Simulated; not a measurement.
# GeRb2Cl6, PBE: a self-consistent calculation at fixed positions

Program: an electronic-structure code (development build), plane waves with its own PAW datasets. The cell is a known structure type with other elements put in, at an estimated volume. It was generated, and needn't be a real material.

## Input

Lengths are in Å, energies in eV and positions fractional. Keys for the starting density, mixing and convergence are left out.

```yaml
crystal:
  lattice:
    - [0.0, 4.967283, 4.967283]
    - [4.967283, 0.0, 4.967283]
    - [4.967283, 4.967283, 0.0]
  atoms:
    - { symbol: Ge, position: [0.0, 0.0, 0.0] }
    - { symbol: Rb, position: [0.25, 0.25, 0.25] }
    - { symbol: Rb, position: [0.75, 0.75, 0.75] }
    - { symbol: Cl, position: [0.76, 0.24, 0.24] }
    - { symbol: Cl, position: [0.24, 0.76, 0.24] }
    - { symbol: Cl, position: [0.24, 0.76, 0.76] }
    - { symbol: Cl, position: [0.76, 0.24, 0.76] }
    - { symbol: Cl, position: [0.24, 0.24, 0.76] }
    - { symbol: Cl, position: [0.76, 0.76, 0.24] }
kpoints:
  mp_grid: { grid: [3, 3, 3], shift: [0.0, 0.0, 0.0] }
magnetization:
  spin_polarized: false
scf:
  occupations: { method: fermi_dirac }
  lower_state_search: "off"
hamiltonian:
  pseudopotentials: { kind: paw }
  xc: pbe
basis:
  ecutwfc: 420
```

## Result

- Free energy: -17318.9636 eV per cell, -1924.3293 eV per atom (its zero depends on the PAW datasets)
- Energy extrapolated to zero smearing: -17318.9634 eV per cell
- Valence electrons: 74
- k-points at the start of the run: 4
- Spin: not polarised

Electrons near each atom are the smooth valence density's integral over a sphere (radii in Å: Ge 1.40, Rb 1.40, Cl 1.28). The spheres may overlap, only waves up to 11 Å⁻¹ are summed, and the values aren't ionic charges.

| Atom | Electrons |
|---|---|
| Ge 1 | 12.91 |
| Rb 2 | 7.46 |
| Rb 3 | 7.46 |
| Cl 4 | 6.20 |
| Cl 5 | 6.20 |
| Cl 6 | 6.20 |
| Cl 7 | 6.20 |
| Cl 8 | 6.20 |
| Cl 9 | 6.20 |

Long-wave Fourier components of the smooth valence density, as its integral over the cell times exp(-iG·r), in electrons:

| h k l | d, Å | Re | Im |
|---|---|---|---|
| 0 0 1 | 5.736 | 14.4 | 0.00 |
| 0 1 0 | 5.736 | 14.4 | 0.00 |
| 1 0 0 | 5.736 | 14.4 | 0.00 |
| 1 1 1 | 5.736 | 14.4 | 0.00 |
| 0 1 1 | 4.967 | 9.76 | 0.00 |
| 1 0 1 | 4.967 | 9.76 | 0.00 |
| 1 1 0 | 4.967 | 9.76 | 0.00 |
| 0 1 -1 | 3.512 | 11.7 | 0.00 |
| 1 0 -1 | 3.512 | 11.7 | 0.00 |
| 1 1 2 | 3.512 | 11.7 | 0.00 |
| 1 2 1 | 3.512 | 11.7 | 0.00 |
| 1 -1 0 | 3.512 | 11.7 | 0.00 |
| 2 1 1 | 3.512 | 11.7 | 0.00 |
| 0 1 2 | 2.995 | 9.02 | 0.00 |

This state isn't known to be the ground state.
